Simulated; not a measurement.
# Mo2Li4O6, r2SCAN with spin-orbit coupling: a self-consistent calculation at fixed positions

Program: an electronic-structure code (development build), plane waves with its own PAW datasets. The cell is a known structure type with other elements put in, at an estimated volume. It was generated, and needn't be a real material.

## Input

Lengths are in Å, energies in eV and positions fractional. Keys for the starting density, mixing and convergence are left out.

```yaml
crystal:
  lattice:
    - [4.992758, 0.0, 0.0]
    - [-2.496379, 4.323857, 0.0]
    - [-2.496379, 1.441282, 4.950806]
  atoms:
    - { symbol: Mo, position: [0.0, 0.0, 0.0] }
    - { symbol: Mo, position: [0.5, 0.5, 0.5] }
    - { symbol: Li, position: [0.312, 0.688, 0.936] }
    - { symbol: Li, position: [0.812, 0.188, 0.436] }
    - { symbol: Li, position: [0.169, 0.831, 0.507] }
    - { symbol: Li, position: [0.669, 0.331, 0.007] }
    - { symbol: O, position: [0.8971, 0.7369, 0.7653] }
    - { symbol: O, position: [0.2631, 0.3949, 0.7653] }
    - { symbol: O, position: [0.6051, 0.1029, 0.7653] }
    - { symbol: O, position: [0.7631, 0.6029, 0.2653] }
    - { symbol: O, position: [0.1051, 0.2369, 0.2653] }
    - { symbol: O, position: [0.3971, 0.8949, 0.2653] }
kpoints:
  mp_grid: { grid: [4, 4, 4], shift: [0.0, 0.0, 0.0] }
magnetization:
  noncollinear: true
  spin_orbit: true
scf:
  occupations: { method: fermi_dirac }
hamiltonian:
  pseudopotentials: { kind: paw_fr }
  xc: r2scan
basis:
  ecutwfc: 500
```

## Result

- Free energy: -14164.1326 eV per cell, -1180.3444 eV per atom (its zero depends on the PAW datasets)
- Energy extrapolated to zero smearing: -14164.0435 eV per cell
- Valence electrons: 76
- k-points at the start of the run: 64 (the crystal's symmetry wasn't imposed)
- Spin: spinor wavefunctions, with every site's spin moment under 0.01 μB

Electrons near each atom are the smooth valence density's integral over a sphere (radii in Å: Mo 1.40, Li 1.40, O 0.95). The spheres may overlap, only waves up to 11 Å⁻¹ are summed, and the values aren't ionic charges.

| Atom | Electrons |
|---|---|
| Mo 1 | 13.08 |
| Mo 2 | 13.08 |
| Li 3 | 3.69 |
| Li 4 | 3.69 |
| Li 5 | 3.82 |
| Li 6 | 3.82 |
| O 7 | 5.79 |
| O 8 | 5.79 |
| O 9 | 5.79 |
| O 10 | 5.79 |
| O 11 | 5.79 |
| O 12 | 5.79 |

Long-wave Fourier components of the smooth valence density, as its integral over the cell times exp(-iG·r), in electrons:

| h k l | d, Å | Re | Im |
|---|---|---|---|
| 1 0 -1 | 3.737 | 15.2 | 1.60 |
| 1 -1 0 | 3.737 | 15.2 | -1.60 |
| 0 1 1 | 3.737 | 15.2 | -1.60 |
| 0 1 -1 | 2.817 | 10.6 | 0.85 |
| 1 0 1 | 2.817 | 10.6 | -0.85 |
| 1 -1 -2 | 2.817 | 10.6 | 0.85 |
| 1 1 0 | 2.496 | 7.57 | 0.00 |
| 1 -2 -1 | 2.496 | 7.57 | 0.00 |
| 2 -1 -1 | 2.496 | 7.57 | 0.00 |
| 0 0 2 | 2.475 | -5.09 | 6.73 |
| 1 1 -1 | 2.229 | 17.7 | 1.72 |
| 1 -2 0 | 2.229 | -17.7 | 1.72 |
| 2 -1 0 | 2.229 | 17.7 | -1.72 |
| 2 -1 -2 | 2.229 | -17.7 | -1.72 |

This state isn't known to be the ground state.
